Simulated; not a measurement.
# O6Ga2Sn2, a composed functional: a self-consistent calculation at fixed positions

Program: an electronic-structure code (development build), plane waves with its own PAW datasets. The cell is a known structure type with other elements put in, at an estimated volume, with no exact symmetry. It was generated, and needn't be a real material.

## Input

Lengths are in Å, energies in eV and positions fractional. Keys for the starting density, mixing and convergence are left out.

```yaml
crystal:
  lattice:
    - [1.59002801, 2.84041513, 0.01222439]
    - [-1.67026168, 2.88673831, 0.02867602]
    - [-0.05983876, 0.08588658, 12.00516178]
  atoms:
    - { symbol: O, position: [0.332692, 0.304388, 0.084246] }
    - { symbol: O, position: [0.7137, 0.630619, 0.59761] }
    - { symbol: O, position: [0.360234, 0.377862, 0.409436] }
    - { symbol: O, position: [0.528059, 0.710119, 0.906792] }
    - { symbol: O, position: [0.024293, 0.958811, 0.244592] }
    - { symbol: O, position: [0.975351, 0.028502, 0.748776] }
    - { symbol: Ga, position: [0.277801, 0.336377, 0.27945] }
    - { symbol: Ga, position: [0.648094, 0.638014, 0.749764] }
    - { symbol: Sn, position: [0.053655, 0.971965, 0.02925] }
    - { symbol: Sn, position: [0.931912, 0.998301, 0.515961] }
kpoints:
  mp_grid: { grid: [6, 6, 2], shift: [0.0, 0.5, 0.5] }
magnetization:
  spin_polarized: false
scf:
  occupations: { method: fermi_dirac, width: 0.1342 }
hamiltonian:
  pseudopotentials: { kind: paw }
  xc:
    exchange: { pbe: { weight: 1.0, kappa: 1.103, mu: 0.1886 } }
    correlation: { lyp: 1.0 }
basis:
  ecutwfc: 420
```

## Result

- Free energy: -22931.3337 eV per cell, -2293.1334 eV per atom (its zero depends on the PAW datasets)
- Energy extrapolated to zero smearing: -22931.2659 eV per cell
- Valence electrons: 90
- k-points at the start of the run: 36
- Spin: not polarised

Electrons near each atom are the smooth valence density's integral over a sphere (radii in Å: O 0.95, Ga 1.40, Sn 1.40). The spheres may overlap, only waves up to 11 Å⁻¹ are summed, and the values aren't ionic charges.

| Atom | Electrons |
|---|---|
| O 1 | 5.87 |
| O 2 | 5.88 |
| O 3 | 5.96 |
| O 4 | 5.72 |
| O 5 | 5.79 |
| O 6 | 5.85 |
| Ga 7 | 13.78 |
| Ga 8 | 13.54 |
| Sn 9 | 12.83 |
| Sn 10 | 12.66 |

Long-wave Fourier components of the smooth valence density, as its integral over the cell times exp(-iG·r), in electrons:

| h k l | d, Å | Re | Im |
|---|---|---|---|
| 0 0 1 | 12.004 | -2.12 | -0.33 |
| 0 0 2 | 6.002 | -1.70 | -2.69 |
| 0 0 3 | 4.001 | 4.94 | -3.97 |
| 0 0 4 | 3.001 | 26.1 | -13.8 |
| 0 1 0 | 2.867 | 5.29 | 1.21 |
| 1 1 0 | 2.862 | 9.74 | -0.70 |
| 1 0 0 | 2.799 | 6.00 | -3.07 |
| 0 1 1 | 2.799 | -16.1 | 0.94 |
| 1 1 1 | 2.793 | 24.4 | -2.58 |
| 0 1 -1 | 2.779 | 23.1 | 4.10 |
| 1 1 -1 | 2.776 | -20.6 | -10.9 |
| 1 0 -1 | 2.727 | 22.0 | -2.50 |
| 1 0 1 | 2.725 | -25.4 | -11.6 |
| 0 1 2 | 2.603 | 13.2 | -4.94 |

This state isn't known to be the ground state.
